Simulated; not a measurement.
# Li16F15O, PBE: a self-consistent calculation at fixed positions

Program: an electronic-structure code (development build), plane waves with its own PAW datasets. The cell is a crystal's, with a point defect. It was generated, and needn't be a real material.

## Input

Lengths are in Å, energies in eV and positions fractional. Keys for the starting density, mixing and convergence are left out.

```yaml
crystal:
  lattice:
    - [-4.08606466, 4.08606466, 4.08606466]
    - [4.08606466, -4.08606466, 4.08606466]
    - [4.08606466, 4.08606466, -4.08606466]
  atoms:
    - { symbol: Li, position: [0.0, 0.0, 0.0] }
    - { symbol: Li, position: [0.0, 0.25, 0.75] }
    - { symbol: Li, position: [0.0, 0.5, 0.5] }
    - { symbol: Li, position: [0.0, 0.75, 0.25] }
    - { symbol: Li, position: [0.25, 0.0, 0.75] }
    - { symbol: Li, position: [0.25, 0.25, 0.5] }
    - { symbol: Li, position: [0.25, 0.5, 0.25] }
    - { symbol: Li, position: [0.25, 0.75, 0.0] }
    - { symbol: Li, position: [0.5, 0.0, 0.5] }
    - { symbol: Li, position: [0.5, 0.25, 0.25] }
    - { symbol: Li, position: [0.5, 0.5, 0.0] }
    - { symbol: Li, position: [0.5, 0.75, 0.75] }
    - { symbol: Li, position: [0.75, 0.0, 0.25] }
    - { symbol: Li, position: [0.75, 0.25, 0.0] }
    - { symbol: Li, position: [0.75, 0.5, 0.75] }
    - { symbol: Li, position: [0.75, 0.75, 0.5] }
    - { symbol: F, position: [0.5, 0.5, 0.5] }
    - { symbol: F, position: [0.5, 0.75, 0.25] }
    - { symbol: F, position: [0.5, 0.0, 0.0] }
    - { symbol: F, position: [0.5, 0.25, 0.75] }
    - { symbol: F, position: [0.75, 0.5, 0.25] }
    - { symbol: F, position: [0.75, 0.75, 0.0] }
    - { symbol: F, position: [0.75, 0.0, 0.75] }
    - { symbol: F, position: [0.75, 0.25, 0.5] }
    - { symbol: F, position: [0.0, 0.5, 0.0] }
    - { symbol: F, position: [0.0, 0.75, 0.75] }
    - { symbol: F, position: [0.0, 0.0, 0.5] }
    - { symbol: F, position: [0.0, 0.25, 0.25] }
    - { symbol: F, position: [0.25, 0.5, 0.75] }
    - { symbol: F, position: [0.25, 0.75, 0.5] }
    - { symbol: F, position: [0.25, 0.0, 0.25] }
    - { symbol: O, position: [0.25, 0.25, 0.0], spin: 1.0 }
kpoints:
  mp_grid: { grid: [3, 3, 3], shift: [0.5, 0.5, 0.5] }
magnetization:
  spin_polarized: true
scf:
  occupations: { method: fermi_dirac, width: 0.064 }
hamiltonian:
  pseudopotentials: { kind: paw }
  xc: pbe
basis:
  ecutwfc: 420
```

## Result

- Free energy: -16013.6287 eV per cell, -500.4259 eV per atom (its zero depends on the PAW datasets)
- Energy extrapolated to zero smearing: -16013.6242 eV per cell
- Valence electrons: 159
- k-points at the start of the run: 14 (the crystal's symmetry wasn't imposed)
- Spin: collinear
- Total spin moment of the cell: about 1.0 μB

Electrons near each atom are the smooth valence density's integral over a sphere (radii in Å: Li 1.40, F 0.96, O 0.95). The spheres may overlap, only waves up to 11 Å⁻¹ are summed, and the values aren't ionic charges. The spin moments are the program's own, from other spheres that don't overlap.

| Atom | Electrons | Spin moment, μB |
|---|---|---|
| Li 1 | 3.43 | 0.01 |
| Li 2 | 3.49 | 0.00 |
| Li 3 | 3.44 | 0.00 |
| Li 4 | 3.44 | 0.00 |
| Li 5 | 3.49 | 0.00 |
| Li 6 | 3.44 | 0.00 |
| Li 7 | 3.49 | 0.00 |
| Li 8 | 3.44 | 0.00 |
| Li 9 | 3.44 | 0.00 |
| Li 10 | 3.49 | 0.00 |
| Li 11 | 3.43 | 0.01 |
| Li 12 | 3.44 | 0.00 |
| Li 13 | 3.44 | 0.00 |
| Li 14 | 3.44 | 0.00 |
| Li 15 | 3.44 | 0.00 |
| Li 16 | 3.44 | 0.00 |
| F 17 | 6.74 | 0.00 |
| F 18 | 6.74 | 0.01 |
| F 19 | 6.74 | 0.00 |
| F 20 | 6.74 | 0.01 |
| F 21 | 6.74 | 0.01 |
| F 22 | 6.74 | 0.00 |
| F 23 | 6.74 | 0.01 |
| F 24 | 6.74 | 0.00 |
| F 25 | 6.74 | 0.00 |
| F 26 | 6.74 | 0.01 |
| F 27 | 6.74 | 0.00 |
| F 28 | 6.74 | 0.01 |
| F 29 | 6.74 | 0.01 |
| F 30 | 6.74 | 0.00 |
| F 31 | 6.74 | 0.01 |
| O 32 | 5.47 | 0.75 |

Long-wave Fourier components of the smooth valence density, as its integral over the cell times exp(-iG·r), in electrons:

| h k l | d, Å | Re | Im |
|---|---|---|---|
| 0 0 1 | 5.779 | -1.04 | 0.00 |
| 0 1 0 | 5.779 | 0.00 | 1.01 |
| 0 1 -1 | 5.779 | 0.00 | 1.01 |
| 1 0 0 | 5.779 | 0.00 | 1.01 |
| 1 0 -1 | 5.779 | 0.00 | 1.01 |
| 1 -1 0 | 5.779 | -1.04 | 0.00 |
| 1 1 -1 | 4.086 | 0.89 | 0.00 |
| 1 -1 1 | 4.086 | -1.12 | 0.00 |
| 1 -1 -1 | 4.086 | -1.12 | 0.00 |
| 0 1 1 | 3.336 | 0.00 | 1.11 |
| 0 1 -2 | 3.336 | 0.00 | 1.11 |
| 0 2 -1 | 3.336 | 1.00 | 0.00 |
| 1 0 1 | 3.336 | 0.00 | 1.11 |
| 1 0 -2 | 3.336 | 0.00 | 1.11 |

This state isn't known to be the ground state.
